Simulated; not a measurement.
# LuOs2O4Sc2H4, r2SCAN: a self-consistent calculation at fixed positions

Program: an electronic-structure code (development build), plane waves with its own PAW datasets. The cell is a stack of two films. It was generated, and needn't be a real material.

## Input

Lengths are in Å, energies in eV and positions fractional. Keys for the starting density, mixing and convergence are left out.

```yaml
crystal:
  lattice:
    - [3.398255, 0.076682, -0.016739]
    - [-1.51151, 3.10266, 0.095475]
    - [-0.072575, 0.429849, 15.997738]
  atoms:
    - { symbol: Lu, position: [0.575093, 0.21868, 0.129915] }
    - { symbol: Os, position: [0.559586, 0.196942, 0.489271] }
    - { symbol: Os, position: [0.244958, 0.541003, 0.329901] }
    - { symbol: O, position: [0.544479, 0.181319, 0.34733] }
    - { symbol: O, position: [0.232443, 0.534874, 0.47376] }
    - { symbol: O, position: [0.889959, 0.865065, 0.062636] }
    - { symbol: O, position: [0.228054, 0.526419, 0.200204] }
    - { symbol: Sc, position: [0.290719, 0.926262, 0.692521] }
    - { symbol: Sc, position: [0.676958, 0.53577, 0.887209] }
    - { symbol: H, position: [0.640208, 0.574029, 0.737846] }
    - { symbol: H, position: [0.034077, 0.177203, 0.93333] }
    - { symbol: H, position: [0.92861, 0.283423, 0.641736] }
    - { symbol: H, position: [0.330394, 0.889534, 0.838412] }
kpoints:
  mp_grid: { grid: [6, 6, 2], shift: [0.0, 0.0, 0.5] }
magnetization:
  spin_polarized: false
scf:
  occupations: { method: fermi_dirac, width: 0.0184 }
  lower_state_search: "off"
hamiltonian:
  pseudopotentials: { kind: paw }
  xc: r2scan
basis:
  ecutwfc: 500
```

## Result

- Free energy: -44156.8002 eV per cell, -3396.6769 eV per atom (its zero depends on the PAW datasets)
- Energy extrapolated to zero smearing: -44156.7985 eV per cell
- Valence electrons: 107
- k-points at the start of the run: 36
- Spin: not polarised

Electrons near each atom are the smooth valence density's integral over a sphere (radii in Å: Lu 1.40, Os 1.40, O 0.95, Sc 1.40, H 0.66). The spheres may overlap, only waves up to 11 Å⁻¹ are summed, and the values aren't ionic charges.

| Atom | Electrons |
|---|---|
| Lu 1 | 22.92 |
| Os 2 | 14.79 |
| Os 3 | 14.92 |
| O 4 | 5.75 |
| O 5 | 5.76 |
| O 6 | 5.65 |
| O 7 | 5.73 |
| Sc 8 | 9.34 |
| Sc 9 | 9.30 |
| H 10 | 0.67 |
| H 11 | 0.66 |
| H 12 | 0.64 |
| H 13 | 0.67 |

Long-wave Fourier components of the smooth valence density, as its integral over the cell times exp(-iG·r), in electrons:

| h k l | d, Å | Re | Im |
|---|---|---|---|
| 0 0 1 | 15.979 | -3.14 | -26.4 |
| 0 0 2 | 7.989 | 1.23 | -5.66 |
| 0 0 3 | 5.326 | -14.8 | -17.6 |
| 0 0 4 | 3.995 | -18.7 | 5.27 |
| 0 0 5 | 3.196 | -38.3 | 11.6 |
| 0 1 0 | 3.132 | -6.96 | -18.9 |
| 0 1 1 | 3.106 | -13.2 | 9.72 |
| 1 0 0 | 3.088 | -27.3 | -3.11 |
| 0 1 -1 | 3.042 | 17.7 | -7.69 |
| 1 0 1 | 3.041 | -1.14 | 26.9 |
| 1 0 -1 | 3.024 | 4.97 | 7.24 |
| 0 1 2 | 2.973 | -7.29 | -25.3 |
| 1 0 2 | 2.895 | 4.29 | 18.9 |
| 1 -1 0 | 2.882 | -19.8 | -15.6 |

This state isn't known to be the ground state.
